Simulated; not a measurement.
# K4Pb2Cd2, PBE: a self-consistent calculation at fixed positions

Program: an electronic-structure code (development build), plane waves with its own PAW datasets. The cell is strained, with displaced atoms. It was generated, and needn't be a real material.

## Input

Lengths are in Å, energies in eV and positions fractional. Keys for the starting density, mixing and convergence are left out.

```yaml
crystal:
  lattice:
    - [-6.731793, -0.103186, -0.056088]
    - [-0.02115, -4.167306, 5.285607]
    - [0.116294, 4.350936, 5.429796]
  atoms:
    - { symbol: K, position: [0.73353, 0.320102, 0.035083] }
    - { symbol: K, position: [0.248115, 0.011341, 0.318287] }
    - { symbol: K, position: [0.766331, 0.9423, 0.688064] }
    - { symbol: K, position: [0.263378, 0.676663, 0.949183] }
    - { symbol: Pb, position: [0.748895, 0.779281, 0.219234] }
    - { symbol: Pb, position: [0.248066, 0.227355, 0.770215] }
    - { symbol: Cd, position: [0.991958, 0.489245, 0.479544] }
    - { symbol: Cd, position: [0.498738, 0.466196, 0.499769] }
kpoints:
  mp_grid: { grid: [3, 3, 3], shift: [0.5, 0.5, 0.5] }
magnetization:
  spin_polarized: false
scf:
  occupations: { method: methfessel_paxton, width: 0.2319 }
  lower_state_search: "off"
hamiltonian:
  pseudopotentials: { kind: paw }
  xc: pbe
basis:
  ecutwfc: 420
```

## Result

- Free energy: -46474.2037 eV per cell, -5809.2755 eV per atom (its zero depends on the PAW datasets)
- Energy extrapolated to zero smearing: -46474.2091 eV per cell
- Valence electrons: 104
- k-points at the start of the run: 14
- Spin: not polarised

Electrons near each atom are the smooth valence density's integral over a sphere (radii in Å: K 1.40, Pb 1.40, Cd 1.40). The spheres may overlap, only waves up to 11 Å⁻¹ are summed, and the values aren't ionic charges.

| Atom | Electrons |
|---|---|
| K 1 | 7.83 |
| K 2 | 7.83 |
| K 3 | 7.83 |
| K 4 | 7.83 |
| Pb 5 | 12.08 |
| Pb 6 | 12.10 |
| Cd 7 | 18.71 |
| Cd 8 | 18.69 |

Long-wave Fourier components of the smooth valence density, as its integral over the cell times exp(-iG·r), in electrons:

| h k l | d, Å | Re | Im |
|---|---|---|---|
| 0 0 1 | 6.775 | -23.8 | -1.40 |
| 1 0 0 | 6.729 | -0.53 | 0.73 |
| 0 1 0 | 6.557 | -23.9 | -3.03 |
| 0 1 1 | 5.355 | 39.1 | 5.78 |
| 1 0 -1 | 4.860 | -14.2 | 1.82 |
| 1 1 0 | 4.729 | -11.0 | 1.96 |
| 1 0 1 | 4.693 | 11.1 | -0.96 |
| 1 -1 0 | 4.664 | 12.8 | -3.16 |
| 0 1 -1 | 4.256 | 7.96 | 3.12 |
| 1 -1 -1 | 4.224 | 1.16 | -0.31 |
| 1 1 1 | 4.157 | -0.41 | 0.23 |
| 1 1 -1 | 3.648 | 17.6 | -2.17 |
| 1 -1 1 | 3.547 | -16.5 | 6.86 |
| 0 0 2 | 3.388 | 14.5 | 3.92 |

This state isn't known to be the ground state.
